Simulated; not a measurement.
# Cu2La2Se2O2, PBE: a self-consistent calculation at fixed positions

Program: an electronic-structure code (development build), plane waves with its own PAW datasets. The cell is strained, with displaced atoms. It was generated, and needn't be a real material.

## Input

Lengths are in Å, energies in eV and positions fractional. Keys for the starting density, mixing and convergence are left out.

```yaml
crystal:
  lattice:
    - [4.251315, -0.014865, -0.206291]
    - [-0.014865, 4.203225, -0.048724]
    - [-0.446223, -0.105394, 8.551252]
  atoms:
    - { symbol: Cu, position: [0.227021, 0.789064, 0.500074] }
    - { symbol: Cu, position: [0.758626, 0.239369, 0.499368] }
    - { symbol: La, position: [0.233426, 0.255528, 0.147136] }
    - { symbol: La, position: [0.758704, 0.727269, 0.853516] }
    - { symbol: Se, position: [0.241195, 0.263808, 0.673852] }
    - { symbol: Se, position: [0.745152, 0.751609, 0.32498] }
    - { symbol: O, position: [0.247079, 0.758727, 0.010383] }
    - { symbol: O, position: [0.732258, 0.26768, 0.000755] }
kpoints:
  mp_grid: { grid: [4, 4, 2], shift: [0.0, 0.5, 0.0] }
magnetization:
  spin_polarized: true
scf:
  occupations: { method: cold, width: 0.0714 }
hamiltonian:
  pseudopotentials: { kind: paw }
  xc: pbe
basis:
  ecutwfc: 420
```

## Result

- Free energy: -37833.9752 eV per cell, -4729.2469 eV per atom (its zero depends on the PAW datasets)
- Energy extrapolated to zero smearing: -37833.9752 eV per cell
- Valence electrons: 104
- k-points at the start of the run: 16
- Spin: collinear, with every site's spin moment under 0.01 μB

Electrons near each atom are the smooth valence density's integral over a sphere (radii in Å: Cu 1.40, La 1.40, Se 1.40, O 0.95). The spheres may overlap, only waves up to 11 Å⁻¹ are summed, and the values aren't ionic charges.

| Atom | Electrons |
|---|---|
| Cu 1 | 18.47 |
| Cu 2 | 18.47 |
| La 3 | 8.20 |
| La 4 | 8.20 |
| Se 5 | 15.13 |
| Se 6 | 15.12 |
| O 7 | 5.66 |
| O 8 | 5.66 |

Long-wave Fourier components of the smooth valence density, as its integral over the cell times exp(-iG·r), in electrons:

| h k l | d, Å | Re | Im |
|---|---|---|---|
| 0 0 1 | 8.518 | -27.3 | -0.56 |
| 0 0 2 | 4.259 | 25.0 | -0.74 |
| 1 0 0 | 4.235 | 4.07 | 0.15 |
| 0 1 0 | 4.202 | 2.68 | -0.45 |
| 1 0 -1 | 3.954 | -16.2 | -0.79 |
| 0 1 -1 | 3.806 | -18.9 | 2.07 |
| 0 1 1 | 3.732 | 8.10 | -1.06 |
| 1 0 1 | 3.648 | 9.76 | 0.65 |
| 1 0 -2 | 3.166 | 29.7 | 1.05 |
| 0 1 -2 | 3.029 | 29.9 | -0.95 |
| 1 -1 0 | 2.996 | -7.36 | -3.38 |
| 1 1 0 | 2.970 | 8.49 | -1.95 |
| 0 1 2 | 2.955 | -19.4 | -0.09 |
| 1 1 -1 | 2.884 | -14.1 | 0.99 |

This state isn't known to be the ground state.
